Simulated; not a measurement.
# Pr2O4, PBE +U: a self-consistent calculation at fixed positions

Program: an electronic-structure code (development build), plane waves with its own PAW datasets. The cell is a known structure type with other elements put in, at an estimated volume. It was generated, and needn't be a real material.

## Input

Lengths are in Å, energies in eV and positions fractional. Keys for the starting density, mixing and convergence are left out.

```yaml
crystal:
  lattice:
    - [2.65680526, 2.65680526, 0.0]
    - [-2.65680526, 2.65680526, 0.0]
    - [0.0, 0.0, 5.31361052]
  atoms:
    - { symbol: Pr, position: [0.0, 0.0, 0.0], spin: 1.0 }
    - { symbol: Pr, position: [0.5, 0.5, 0.5], spin: 1.0 }
    - { symbol: O, position: [0.5, 0.0, 0.25] }
    - { symbol: O, position: [0.0, 0.5, 0.75] }
    - { symbol: O, position: [0.5, 0.0, 0.75] }
    - { symbol: O, position: [0.0, 0.5, 0.25] }
kpoints:
  mp_grid: { grid: [5, 5, 4], shift: [0.5, 0.5, 0.0] }
magnetization:
  spin_polarized: true
scf:
  occupations: { method: fermi_dirac }
hamiltonian:
  pseudopotentials: { kind: paw }
  xc: pbe
  hubbard:
    projectors: all-electron-ortho-atomic
    sites: [{ species: Pr, l: f, u_eff: 4.05 }]
basis:
  ecutwfc: 420
```

## Result

- Free energy: -16144.4295 eV per cell, -2690.7382 eV per atom (its zero depends on the PAW datasets)
- Energy extrapolated to zero smearing: -16144.4293 eV per cell
- Valence electrons: 50
- k-points at the start of the run: 51 (the crystal's symmetry wasn't imposed)
- Spin: collinear
- Total spin moment of the cell: about 2.0 μB

Electrons near each atom are the smooth valence density's integral over a sphere (radii in Å: Pr 1.40, O 0.95). The spheres may overlap, only waves up to 11 Å⁻¹ are summed, and the values aren't ionic charges. The spin moments are the program's own, from other spheres that don't overlap.

| Atom | Electrons | Spin moment, μB |
|---|---|---|
| Pr 1 | 10.58 | 1.04 |
| Pr 2 | 10.58 | 1.04 |
| O 3 | 5.74 | -0.05 |
| O 4 | 5.74 | -0.05 |
| O 5 | 5.74 | -0.05 |
| O 6 | 5.74 | -0.05 |

Long-wave Fourier components of the smooth valence density, as its integral over the cell times exp(-iG·r), in electrons:

| h k l | d, Å | Re | Im |
|---|---|---|---|
| 0 1 1 | 3.068 | 11.4 | 0.00 |
| 0 1 -1 | 3.068 | 11.4 | 0.00 |
| 1 0 1 | 3.068 | 11.4 | 0.00 |
| 1 0 -1 | 3.068 | 11.4 | 0.00 |
| 1 1 0 | 2.657 | -7.67 | 0.00 |
| 0 0 2 | 2.657 | -7.65 | 0.00 |
| 1 -1 0 | 2.657 | -7.67 | 0.00 |
| 0 2 0 | 1.879 | 14.7 | 0.00 |
| 1 1 2 | 1.879 | 14.7 | 0.00 |
| 1 1 -2 | 1.879 | 14.7 | 0.00 |
| 1 -1 2 | 1.879 | 14.7 | 0.00 |
| 1 -1 -2 | 1.879 | 14.7 | 0.00 |
| 2 0 0 | 1.879 | 14.7 | 0.00 |
| 1 2 0 | 1.680 | -0.04 | 0.00 |

This state isn't known to be the ground state. An open f shell has many self-consistent states, and a run often ends in a higher one.
